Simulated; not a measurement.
# Ba2Y2Fe4O10, PBE +U: a self-consistent calculation at fixed positions

Program: an electronic-structure code (development build), plane waves with its own PAW datasets. The cell is a known structure type with other elements put in, at an estimated volume. It was generated, and needn't be a real material.

## Input

Lengths are in Å, energies in eV and positions fractional. Keys for the starting density, mixing and convergence are left out.

```yaml
crystal:
  lattice:
    - [3.9578605, 3.9578605, 0.0]
    - [0.0, 3.9578605, 7.62887333]
    - [3.9578605, 0.0, 7.62887333]
  atoms:
    - { symbol: Ba, position: [0.0, 0.0, 0.0] }
    - { symbol: Ba, position: [0.5, 0.5, 0.5] }
    - { symbol: "Y", position: [0.25, 0.75, 0.75] }
    - { symbol: "Y", position: [0.75, 0.25, 0.25] }
    - { symbol: Fe, position: [0.37035, 0.12965, 0.12965], spin: 4.0 }
    - { symbol: Fe, position: [0.87035, 0.62965, 0.62965], spin: -4.0 }
    - { symbol: Fe, position: [0.12965, 0.37035, 0.37035], spin: 4.0 }
    - { symbol: Fe, position: [0.62965, 0.87035, 0.87035], spin: -4.0 }
    - { symbol: O, position: [0.0, 0.5, 0.5] }
    - { symbol: O, position: [0.5, 0.0, 0.0] }
    - { symbol: O, position: [0.0939, 0.4061, 0.9061] }
    - { symbol: O, position: [0.5939, 0.9061, 0.4061] }
    - { symbol: O, position: [0.0939, 0.9061, 0.4061] }
    - { symbol: O, position: [0.5939, 0.4061, 0.9061] }
    - { symbol: O, position: [0.4061, 0.0939, 0.5939] }
    - { symbol: O, position: [0.9061, 0.5939, 0.0939] }
    - { symbol: O, position: [0.4061, 0.5939, 0.0939] }
    - { symbol: O, position: [0.9061, 0.0939, 0.5939] }
kpoints:
  mp_grid: { grid: [4, 4, 4], shift: [0.0, 0.0, 0.0] }
magnetization:
  spin_polarized: true
scf:
  occupations: { method: fermi_dirac, width: 0.0991 }
hamiltonian:
  pseudopotentials: { kind: paw }
  xc: pbe
  hubbard:
    projectors: all-electron-ortho-atomic
    sites: [{ species: Fe, l: d, u_eff: 4.0 }]
basis:
  ecutwfc: 420
```

## Result

- Free energy: -43200.9821 eV per cell, -2400.0546 eV per atom (its zero depends on the PAW datasets)
- Energy extrapolated to zero smearing: -43200.9681 eV per cell
- Valence electrons: 166
- k-points at the start of the run: 36 (the crystal's symmetry wasn't imposed)
- Spin: collinear
- Total spin moment of the cell: about 1.9 μB

Electrons near each atom are the smooth valence density's integral over a sphere (radii in Å: Ba 1.40, Y 1.40, Fe 1.40, O 0.95). The spheres may overlap, only waves up to 11 Å⁻¹ are summed, and the values aren't ionic charges. The spin moments are the program's own, from other spheres that don't overlap.

| Atom | Electrons | Spin moment, μB |
|---|---|---|
| Ba 1 | 7.38 | 0.00 |
| Ba 2 | 7.38 | 0.00 |
| Y 3 | 8.83 | 0.00 |
| Y 4 | 8.82 | 0.00 |
| Fe 5 | 15.73 | 3.71 |
| Fe 6 | 15.88 | -3.17 |
| Fe 7 | 15.73 | 3.71 |
| Fe 8 | 15.88 | -3.17 |
| O 9 | 5.69 | 0.12 |
| O 10 | 5.69 | 0.12 |
| O 11 | 5.70 | 0.08 |
| O 12 | 5.70 | 0.08 |
| O 13 | 5.70 | 0.08 |
| O 14 | 5.70 | 0.08 |
| O 15 | 5.70 | 0.08 |
| O 16 | 5.70 | 0.08 |
| O 17 | 5.70 | 0.08 |
| O 18 | 5.70 | 0.08 |

Long-wave Fourier components of the smooth valence density, as its integral over the cell times exp(-iG·r), in electrons:

| h k l | d, Å | Re | Im |
|---|---|---|---|
| 0 1 1 | 7.629 | -12.1 | 0.00 |
| 0 0 1 | 5.255 | 0.00 | 0.13 |
| 0 1 0 | 5.255 | 0.00 | 0.13 |
| 1 0 0 | 5.255 | 0.00 | 0.16 |
| 1 1 1 | 5.255 | 0.00 | -0.16 |
| 1 0 1 | 3.958 | -37.4 | 0.00 |
| 1 1 0 | 3.958 | -37.4 | 0.00 |
| 0 2 2 | 3.814 | -45.7 | 0.00 |
| 0 1 2 | 3.764 | 0.00 | 0.14 |
| 0 2 1 | 3.764 | 0.00 | 0.14 |
| 1 -1 -1 | 3.764 | 0.00 | 0.19 |
| 1 2 2 | 3.764 | 0.00 | -0.19 |
| 1 0 -1 | 3.513 | -10.6 | 0.00 |
| 1 1 2 | 3.513 | -10.6 | 0.00 |

This state isn't known to be the ground state.
